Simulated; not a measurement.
# Ca4N2, r2SCAN: a self-consistent calculation at fixed positions

Program: an electronic-structure code (development build), plane waves with its own PAW datasets. The cell is strained, with displaced atoms. It was generated, and needn't be a real material.

## Input

Lengths are in Å, energies in eV and positions fractional. Keys for the starting density, mixing and convergence are left out.

```yaml
crystal:
  lattice:
    - [5.478186, 3.069084, -0.046026]
    - [-1.842821, 3.098112, 0.016322]
    - [1.771708, 1.024505, 6.178673]
  atoms:
    - { symbol: Ca, position: [0.229035, 0.500786, 0.792453] }
    - { symbol: Ca, position: [0.730555, 0.998969, 0.795018] }
    - { symbol: Ca, position: [0.276938, 0.995728, 0.198701] }
    - { symbol: Ca, position: [0.753597, 0.5024, 0.202189] }
    - { symbol: "N", position: [0.004822, 0.002263, 0.995217] }
    - { symbol: "N", position: [0.493842, 0.48617, 0.020663] }
kpoints:
  mp_grid: { grid: [3, 5, 3], shift: [0.0, 0.5, 0.0] }
magnetization:
  spin_polarized: false
scf:
  occupations: { method: cold, width: 0.1332 }
  lower_state_search: "off"
hamiltonian:
  pseudopotentials: { kind: paw }
  xc: r2scan
basis:
  ecutwfc: 500
```

## Result

- Free energy: -8061.5019 eV per cell, -1343.5836 eV per atom (its zero depends on the PAW datasets)
- Energy extrapolated to zero smearing: -8061.5024 eV per cell
- Valence electrons: 50
- k-points at the start of the run: 23
- Spin: not polarised

Electrons near each atom are the smooth valence density's integral over a sphere (radii in Å: Ca 1.40, N 1.02). The spheres may overlap, only waves up to 11 Å⁻¹ are summed, and the values aren't ionic charges.

| Atom | Electrons |
|---|---|
| Ca 1 | 8.54 |
| Ca 2 | 8.52 |
| Ca 3 | 8.62 |
| Ca 4 | 8.59 |
| N 5 | 4.76 |
| N 6 | 4.81 |

Long-wave Fourier components of the smooth valence density, as the integral over the cell of the density times exp(-iG·r), in electrons:

| h k l | d, Å | Re | Im |
|---|---|---|---|
| 0 0 1 | 6.193 | 19.4 | -0.34 |
| 1 0 0 | 5.973 | -1.12 | -0.21 |
| 1 0 1 | 5.166 | -0.13 | 1.57 |
| 1 0 -1 | 3.760 | -0.39 | -1.97 |
| 0 1 0 | 3.603 | 0.00 | -0.08 |
| 1 0 2 | 3.177 | 0.35 | 1.42 |
| 0 1 1 | 3.127 | 0.36 | 0.34 |
| 1 -1 0 | 3.124 | 4.91 | -0.26 |
| 0 1 -1 | 3.103 | 0.10 | -0.90 |
| 0 0 2 | 3.097 | -11.7 | -1.44 |
| 2 0 1 | 3.087 | 5.87 | -0.48 |
| 1 1 0 | 3.049 | 4.89 | 0.25 |
| 2 0 0 | 2.987 | -14.7 | -0.64 |
| 1 -1 1 | 2.978 | -15.0 | -1.24 |

This state isn't known to be the ground state.
